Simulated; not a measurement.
# TlClO4, r2SCAN: a self-consistent calculation at fixed positions

Program: an electronic-structure code (development build), plane waves with its own PAW datasets. The cell is a known structure type with other elements put in, at an estimated volume, with no exact symmetry. It was generated, and needn't be a real material.

## Input

Lengths are in Å, energies in eV and positions fractional. Keys for the starting density, mixing and convergence are left out.

```yaml
crystal:
  lattice:
    - [-0.00146159, 3.88526, 3.87736079]
    - [3.88002487, -0.00793723, 3.88383642]
    - [3.87167148, 3.88338224, 0.00041617]
  atoms:
    - { symbol: Tl, position: [0.478937, 0.525633, 0.504536] }
    - { symbol: Cl, position: [0.995888, 0.989529, 0.009535] }
    - { symbol: O, position: [0.130569, 0.130933, 0.129904] }
    - { symbol: O, position: [0.621585, 0.121954, 0.129299] }
    - { symbol: O, position: [0.125623, 0.133477, 0.619069] }
    - { symbol: O, position: [0.121464, 0.63031, 0.125754] }
kpoints:
  mp_grid: { grid: [4, 4, 4], shift: [0.5, 0.5, 0.0] }
magnetization:
  spin_polarized: false
scf:
  occupations: { method: cold, width: 0.22 }
  lower_state_search: "off"
hamiltonian:
  pseudopotentials: { kind: paw }
  xc: r2scan
basis:
  ecutwfc: 500
```

## Result

- Free energy: -14804.1648 eV per cell, -2467.3608 eV per atom (its zero depends on the PAW datasets)
- Energy extrapolated to zero smearing: -14804.1648 eV per cell
- Valence electrons: 44
- k-points at the start of the run: 32
- Spin: not polarised

Electrons near each atom are the smooth valence density's integral over a sphere (radii in Å: Tl 1.40, Cl 1.28, O 0.95). The spheres may overlap, only waves up to 11 Å⁻¹ are summed, and the values aren't ionic charges.

| Atom | Electrons |
|---|---|
| Tl 1 | 11.08 |
| Cl 2 | 7.37 |
| O 3 | 5.45 |
| O 4 | 5.53 |
| O 5 | 5.47 |
| O 6 | 5.61 |

Long-wave Fourier components of the smooth valence density, as its integral over the cell times exp(-iG·r), in electrons:

| h k l | d, Å | Re | Im |
|---|---|---|---|
| 0 1 0 | 4.491 | 2.64 | -5.80 |
| 1 0 0 | 4.481 | 2.57 | -8.68 |
| 1 1 1 | 4.479 | 2.32 | 8.39 |
| 0 0 1 | 4.478 | 2.22 | -7.77 |
| 1 0 1 | 3.888 | 12.4 | 0.77 |
| 1 1 0 | 3.880 | 12.0 | 0.07 |
| 0 1 1 | 3.877 | 12.5 | -1.60 |
| 0 1 -1 | 2.749 | 8.64 | 0.15 |
| 1 -1 0 | 2.749 | 8.44 | 1.69 |
| 1 2 1 | 2.745 | 8.56 | -0.49 |
| 2 1 1 | 2.744 | 8.71 | 0.97 |
| 1 1 2 | 2.742 | 8.72 | -0.27 |
| 1 0 -1 | 2.740 | 8.60 | 1.29 |
| 1 -1 1 | 2.347 | -8.44 | 3.29 |

This state isn't known to be the ground state.
